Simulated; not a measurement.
# CaMnC2O6, r2SCAN +U: a self-consistent calculation at fixed positions

Program: an electronic-structure code (development build), plane waves with its own PAW datasets. The cell is a known structure type with other elements put in, at an estimated volume. It was generated, and needn't be a real material.

## Input

Lengths are in Å, energies in eV and positions fractional. Keys for the starting density, mixing and convergence are left out.

```yaml
crystal:
  lattice:
    - [2.38766639, 4.13555708, 0.0]
    - [-2.38766639, 4.13555708, 0.0]
    - [0.0, -2.75703872, 5.32873614]
  atoms:
    - { symbol: Ca, position: [0.0, 0.0, 0.0] }
    - { symbol: Mn, position: [0.5, 0.5, 0.5], spin: 4.5 }
    - { symbol: C, position: [0.2435, 0.2435, 0.7305] }
    - { symbol: C, position: [0.7565, 0.7565, 0.2695] }
    - { symbol: O, position: [0.4814, 0.9719, 0.732] }
    - { symbol: O, position: [0.2787, 0.4814, 0.732] }
    - { symbol: O, position: [0.9719, 0.2787, 0.732] }
    - { symbol: O, position: [0.5186, 0.0281, 0.268] }
    - { symbol: O, position: [0.7213, 0.5186, 0.268] }
    - { symbol: O, position: [0.0281, 0.7213, 0.268] }
kpoints:
  mp_grid: { grid: [5, 5, 4], shift: [0.5, 0.5, 0.0] }
magnetization:
  spin_polarized: true
scf:
  occupations: { method: gaussian, width: 0.0136 }
  lower_state_search: "off"
hamiltonian:
  pseudopotentials: { kind: paw }
  xc: r2scan
  hubbard:
    projectors: all-electron-ortho-atomic
    sites: [{ species: Mn, l: d, u_eff: 6.04 }]
basis:
  ecutwfc: 500
```

## Result

- Free energy: -9644.0208 eV per cell, -964.4021 eV per atom (its zero depends on the PAW datasets)
- Energy extrapolated to zero smearing: -9644.0208 eV per cell
- Valence electrons: 69
- k-points at the start of the run: 51
- Spin: collinear
- Total spin moment of the cell: about 5.0 μB

Electrons near each atom are the smooth valence density's integral over a sphere (radii in Å: Ca 1.40, Mn 1.40, C 1.06, O 0.95). The spheres may overlap, only waves up to 11 Å⁻¹ are summed, and the values aren't ionic charges. The spin moments are the program's own, from other spheres that don't overlap.

| Atom | Electrons | Spin moment, μB |
|---|---|---|
| Ca 1 | 8.46 | 0.00 |
| Mn 2 | 14.31 | 4.26 |
| C 3 | 6.77 | 0.01 |
| C 4 | 6.77 | 0.01 |
| O 5 | 6.14 | 0.01 |
| O 6 | 6.14 | 0.01 |
| O 7 | 6.14 | 0.01 |
| O 8 | 6.14 | 0.01 |
| O 9 | 6.14 | 0.01 |
| O 10 | 6.14 | 0.01 |

Eigenvalues of the Hubbard occupation matrices (spin up; spin down):

- Mn 2 3d: 0.99 0.99 1.00 1.00 1.00; 0.02 0.02 0.02 0.07 0.07

Long-wave Fourier components of the smooth valence density, as its integral over the cell times exp(-iG·r), in electrons:

| h k l | d, Å | Re | Im |
|---|---|---|---|
| 0 0 1 | 5.329 | -9.59 | 0.00 |
| 0 1 0 | 4.004 | -6.69 | 0.00 |
| 1 0 0 | 4.004 | -6.69 | 0.00 |
| 1 1 -1 | 4.004 | -6.69 | 0.00 |
| 0 1 -1 | 3.673 | 4.14 | 0.00 |
| 1 0 -1 | 3.673 | 4.14 | 0.00 |
| 1 1 0 | 3.673 | 4.14 | 0.00 |
| 0 1 1 | 2.874 | 27.5 | 0.00 |
| 1 0 1 | 2.874 | 27.5 | 0.00 |
| 1 1 -2 | 2.874 | 27.5 | 0.00 |
| 0 0 2 | 2.664 | -13.2 | 0.00 |
| 0 1 -2 | 2.530 | -0.73 | 0.00 |
| 1 0 -2 | 2.530 | -0.73 | 0.00 |
| 1 1 1 | 2.530 | -0.73 | 0.00 |

This state isn't known to be the ground state.
